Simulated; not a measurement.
# Si2Ti6B, PBE: a self-consistent calculation at fixed positions

Program: an electronic-structure code (development build), plane waves with its own PAW datasets. The cell matches entry 1511329 of the Crystallography Open Database, at 0.970 times its volume per atom.

## Input

Lengths are in Å, energies in eV and positions fractional. Keys for the starting density, mixing and convergence are left out.

```yaml
crystal:
  lattice:
    - [3.366756, 5.83139, 0.0]
    - [-3.366756, 5.83139, 0.0]
    - [0.0, 0.0, 3.304346]
  atoms:
    - { symbol: Si, position: [0.3333, 0.3334, 0.5] }
    - { symbol: Si, position: [0.6667, 0.6666, 0.5] }
    - { symbol: Ti, position: [0.5996, 0.4004, 0.0] }
    - { symbol: Ti, position: [0.4004, 0.0, 0.0] }
    - { symbol: Ti, position: [0.0, 0.5996, 0.0] }
    - { symbol: Ti, position: [0.2418, 0.7582, 0.5] }
    - { symbol: Ti, position: [0.7582, 0.0, 0.5] }
    - { symbol: Ti, position: [0.0, 0.2418, 0.5] }
    - { symbol: B, position: [0.0, 0.0, 0.0] }
kpoints:
  mp_grid: { grid: [3, 3, 5], shift: [0.0, 0.0, 0.5] }
magnetization:
  spin_polarized: false
scf:
  occupations: { method: fermi_dirac }
  lower_state_search: "off"
hamiltonian:
  pseudopotentials: { kind: paw }
  xc: pbe
basis:
  ecutwfc: 420
```

## Result

- Free energy: -16431.5479 eV per cell, -1825.7275 eV per atom (its zero depends on the PAW datasets)
- Energy extrapolated to zero smearing: -16431.4360 eV per cell
- Valence electrons: 83
- k-points at the start of the run: 12
- Spin: not polarised

Electrons near each atom are the smooth valence density's integral over a sphere (radii in Å: Si 1.40, Ti 1.40, B 1.15). The spheres may overlap, only waves up to 11 Å⁻¹ are summed, and the values aren't ionic charges.

| Atom | Electrons |
|---|---|
| Si 1 | 3.71 |
| Si 2 | 3.71 |
| Ti 3 | 11.02 |
| Ti 4 | 11.02 |
| Ti 5 | 11.02 |
| Ti 6 | 11.15 |
| Ti 7 | 11.15 |
| Ti 8 | 11.15 |
| B 9 | 2.91 |

Long-wave Fourier components of the smooth valence density, as its integral over the cell times exp(-iG·r), in electrons:

| h k l | d, Å | Re | Im |
|---|---|---|---|
| 0 1 0 | 5.831 | 4.57 | 0.00 |
| 1 0 0 | 5.831 | 4.57 | 0.00 |
| 1 1 0 | 5.831 | 4.57 | 0.00 |
| 1 -1 0 | 3.367 | -12.9 | -1.83 |
| 1 2 0 | 3.367 | -12.9 | -1.83 |
| 2 1 0 | 3.367 | -12.9 | 1.83 |
| 0 0 1 | 3.304 | -1.27 | 0.00 |
| 0 2 0 | 2.916 | 4.93 | 0.00 |
| 2 0 0 | 2.916 | 4.92 | 0.00 |
| 2 2 0 | 2.916 | 4.92 | 0.00 |
| 0 1 1 | 2.875 | -9.85 | 0.00 |
| 0 1 -1 | 2.875 | -9.85 | 0.00 |
| 1 0 1 | 2.875 | -9.85 | 0.00 |
| 1 0 -1 | 2.875 | -9.85 | 0.00 |

This state isn't known to be the ground state.
